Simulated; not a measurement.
# ZnTm, ωPBEh: a self-consistent calculation at fixed positions

Program: an electronic-structure code (development build), plane waves with its own PAW datasets. The cell is a known structure type with other elements put in, then strained and with its atoms displaced. It was generated, and needn't be a real material.

## Input

Lengths are in Å, energies in eV and positions fractional. Keys for the starting density, mixing and convergence are left out.

```yaml
crystal:
  lattice:
    - [0.002345, 2.754917, 2.810073]
    - [2.74786, 0.010205, 2.802213]
    - [2.716427, 2.715624, 0.041639]
  atoms:
    - { symbol: Zn, position: [0.972895, 0.995033, 0.034752] }
    - { symbol: Tm, position: [0.4474, 0.538948, 0.534251] }
kpoints:
  mp_grid: { grid: [3, 3, 4], shift: [0, 0, 0] }
magnetization:
  spin_polarized: false
scf:
  occupations: { method: fermi_dirac }
hamiltonian:
  pseudopotentials: { kind: paw }
  xc: wpbeh
basis:
  ecutwfc: 420
```

## Result

The hybrid ran on the mesh above. Its free energy and density were then corrected to a 6×6×6 mesh, by adding the change that a PBE run showed between the two meshes.

- Free energy: -16218.9447 eV per cell, -8109.4723 eV per atom (its zero depends on the PAW datasets)
- Valence electrons: 35
- k-points at the start of the run: 19
- Spin: not polarised

Electrons near each atom are the smooth valence density's integral over a sphere (radii in Å: Zn 1.40, Tm 1.40). The spheres may overlap, only waves up to 11 Å⁻¹ are summed, and the values aren't ionic charges.

| Atom | Electrons |
|---|---|
| Zn 1 | 11.50 |
| Tm 2 | 20.85 |

Long-wave Fourier components of the smooth valence density, as its integral over the cell times exp(-iG·r), in electrons:

| h k l | d, Å | Re | Im |
|---|---|---|---|
| 1 1 1 | 3.194 | -7.31 | 1.95 |
| 1 0 0 | 3.191 | -6.70 | -3.78 |
| 0 1 0 | 3.179 | -6.95 | 4.20 |
| 0 0 1 | 3.131 | -7.16 | 1.54 |
| 1 1 0 | 2.785 | 22.7 | 2.90 |
| 0 1 1 | 2.731 | 21.0 | -7.99 |
| 1 0 1 | 2.730 | 22.5 | 1.30 |
| 2 1 1 | 1.967 | 17.4 | 3.24 |
| 1 2 1 | 1.962 | 16.9 | -4.07 |
| 1 -1 0 | 1.941 | 15.6 | 6.97 |
| 1 0 -1 | 1.938 | 15.4 | 8.18 |
| 0 1 -1 | 1.932 | 17.2 | 1.20 |
| 1 1 2 | 1.920 | 16.5 | -5.19 |
| 2 2 1 | 1.686 | -4.20 | 1.42 |

A later search on this cell and these settings reached a state 237 meV per atom lower, so the state above isn't the ground state.
